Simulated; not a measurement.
# TiS4Mn2, PBE with spin-orbit coupling: a self-consistent calculation at fixed positions

Program: an electronic-structure code (development build), plane waves with its own PAW datasets. The cell is a known structure type with other elements put in, at an estimated volume. It was generated, and needn't be a real material.

## Input

Lengths are in Å, energies in eV and positions fractional. Keys for the starting density, mixing and convergence are left out.

```yaml
crystal:
  lattice:
    - [0.0, 3.256508, 0.0]
    - [3.671576, -1.628254, 5.12984]
    - [2.832993, 0.0, -5.12984]
  atoms:
    - { symbol: Ti, position: [0.0, 0.0, 0.0], spin: 1, spin_axis: [0.48344, 0.0, -0.87538] }
    - { symbol: S, position: [0.3622, 0.7244, 0.0228] }
    - { symbol: S, position: [0.6378, 0.2756, 0.9772] }
    - { symbol: S, position: [0.1045, 0.209, 0.4411] }
    - { symbol: S, position: [0.8955, 0.791, 0.5589] }
    - { symbol: Mn, position: [0.2569, 0.5138, 0.3095], spin: -4.5, spin_axis: [0.48344, 0.0, -0.87538] }
    - { symbol: Mn, position: [0.7431, 0.4862, 0.6905], spin: 4.5, spin_axis: [0.48344, 0.0, -0.87538] }
kpoints:
  mp_grid: { grid: [6, 3, 4], shift: [0.5, 0.0, 0.5] }
magnetization:
  noncollinear: true
  spin_orbit: true
scf:
  occupations: { method: fermi_dirac, width: 0.0268 }
hamiltonian:
  pseudopotentials: { kind: paw_fr }
  xc: pbe
total_charge: 1
basis:
  ecutwfc: 420
```

## Result

- Free energy: -13923.1787 eV per cell, -1989.0255 eV per atom (its zero depends on the PAW datasets)
- Energy extrapolated to zero smearing: -13923.1736 eV per cell
- Valence electrons: 65
- k-points at the start of the run: 72
- Spin: spinor wavefunctions
- Total spin moment of the cell: about (0.0, 0.0, 0.0) μB

Electrons near each atom are the smooth valence density's integral over a sphere (radii in Å: Ti 1.40, S 1.32, Mn 1.40). The spheres may overlap, only waves up to 11 Å⁻¹ are summed, and the values aren't ionic charges. The spin moments are the program's own, under a smooth weight round each atom that overlaps its neighbours', so an atom can show some of a neighbour's spin and they needn't add up to the total.

| Atom | Electrons | Spin moment (x, y, z), μB |
|---|---|---|
| Ti 1 | 11.17 | 0.00, 0.00, 0.00 |
| S 2 | 5.39 | 0.01, 0.00, -0.01 |
| S 3 | 5.39 | -0.01, 0.00, 0.01 |
| S 4 | 5.40 | 0.01, 0.00, -0.01 |
| S 5 | 5.40 | -0.01, 0.00, 0.01 |
| Mn 6 | 14.45 | -1.42, 0.08, 2.71 |
| Mn 7 | 14.45 | 1.42, -0.08, -2.71 |

Long-wave Fourier components of the smooth valence density, as its integral over the cell times exp(-iG·r), in electrons:

| h k l | d, Å | Re | Im |
|---|---|---|---|
| 0 1 0 | 5.694 | -15.3 | 0.00 |
| 0 0 1 | 5.289 | 0.86 | 0.00 |
| 0 1 -1 | 5.130 | 15.4 | 0.00 |
| 0 1 1 | 3.241 | 13.7 | 0.00 |
| 0 2 -1 | 3.132 | 3.72 | 0.00 |
| 1 0 0 | 3.131 | 7.36 | 0.00 |
| 1 -1 0 | 3.131 | 7.36 | 0.00 |
| 0 1 -2 | 2.928 | 18.7 | 0.00 |
| 0 2 0 | 2.847 | 17.9 | 0.00 |
| 1 0 -1 | 2.846 | 20.9 | 0.00 |
| 1 -1 1 | 2.846 | 20.9 | 0.00 |
| 0 0 2 | 2.645 | -0.55 | 0.00 |
| 0 2 -2 | 2.565 | -16.0 | 0.00 |
| 1 0 1 | 2.565 | -17.1 | 0.00 |

This state isn't known to be the ground state.
